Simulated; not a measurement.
# IrF6Ba, r2SCAN: a self-consistent calculation at fixed positions

Program: an electronic-structure code (development build), plane waves with its own PAW datasets. The cell matches entry 2016268 of the Crystallography Open Database, at 0.989 times its volume per atom.

## Input

Lengths are in Å, energies in eV and positions fractional. Keys for the starting density, mixing and convergence are left out.

```yaml
crystal:
  lattice:
    - [3.68493445, 2.12750225, 2.41878968]
    - [-3.68493445, 2.12750225, 2.41878968]
    - [0.0, -4.25499453, 2.41878968]
  atoms:
    - { symbol: Ir, position: [0.0, 0.0, 0.0] }
    - { symbol: F, position: [0.2369, 0.3236, 0.9315] }
    - { symbol: F, position: [0.9315, 0.2369, 0.3236] }
    - { symbol: F, position: [0.3236, 0.9315, 0.2369] }
    - { symbol: F, position: [0.7631, 0.6764, 0.0685] }
    - { symbol: F, position: [0.0685, 0.7631, 0.6764] }
    - { symbol: F, position: [0.6764, 0.0685, 0.7631] }
    - { symbol: Ba, position: [0.5, 0.5001, 0.5] }
kpoints:
  mp_grid: { grid: [4, 4, 4], shift: [0.0, 0.0, 0.0] }
magnetization:
  spin_polarized: false
scf:
  occupations: { method: fermi_dirac }
hamiltonian:
  pseudopotentials: { kind: paw }
  xc: r2scan
basis:
  ecutwfc: 500
```

## Result

- Free energy: -22775.9722 eV per cell, -2846.9965 eV per atom (its zero depends on the PAW datasets)
- Energy extrapolated to zero smearing: -22775.8432 eV per cell
- Valence electrons: 69
- k-points at the start of the run: 36
- Spin: not polarised

Electrons near each atom are the smooth valence density's integral over a sphere (radii in Å: Ir 1.40, F 0.96, Ba 1.40). The spheres may overlap, only waves up to 11 Å⁻¹ are summed, and the values aren't ionic charges.

| Atom | Electrons |
|---|---|
| Ir 1 | 16.62 |
| F 2 | 6.76 |
| F 3 | 6.76 |
| F 4 | 6.76 |
| F 5 | 6.76 |
| F 6 | 6.76 |
| F 7 | 6.76 |
| Ba 8 | 7.29 |

Long-wave Fourier components of the smooth valence density, as its integral over the cell times exp(-iG·r), in electrons:

| h k l | d, Å | Re | Im |
|---|---|---|---|
| 1 0 0 | 4.792 | 14.1 | 0.00 |
| 0 1 0 | 4.792 | 14.1 | 0.00 |
| 0 0 1 | 4.792 | 14.1 | 0.00 |
| 1 0 -1 | 3.685 | 12.9 | 0.00 |
| 0 1 -1 | 3.685 | 12.9 | 0.00 |
| 1 -1 0 | 3.685 | 12.9 | 0.00 |
| 1 1 0 | 3.154 | 8.59 | 0.00 |
| 1 0 1 | 3.154 | 8.59 | 0.00 |
| 0 1 1 | 3.154 | 8.59 | 0.00 |
| 1 1 -1 | 2.921 | 15.5 | 0.00 |
| 1 -1 1 | 2.921 | 15.5 | 0.00 |
| 1 -1 -1 | 2.921 | 15.5 | 0.00 |
| 1 1 1 | 2.419 | -23.0 | 0.00 |
| 2 0 0 | 2.396 | 0.78 | 0.00 |

This state isn't known to be the ground state.
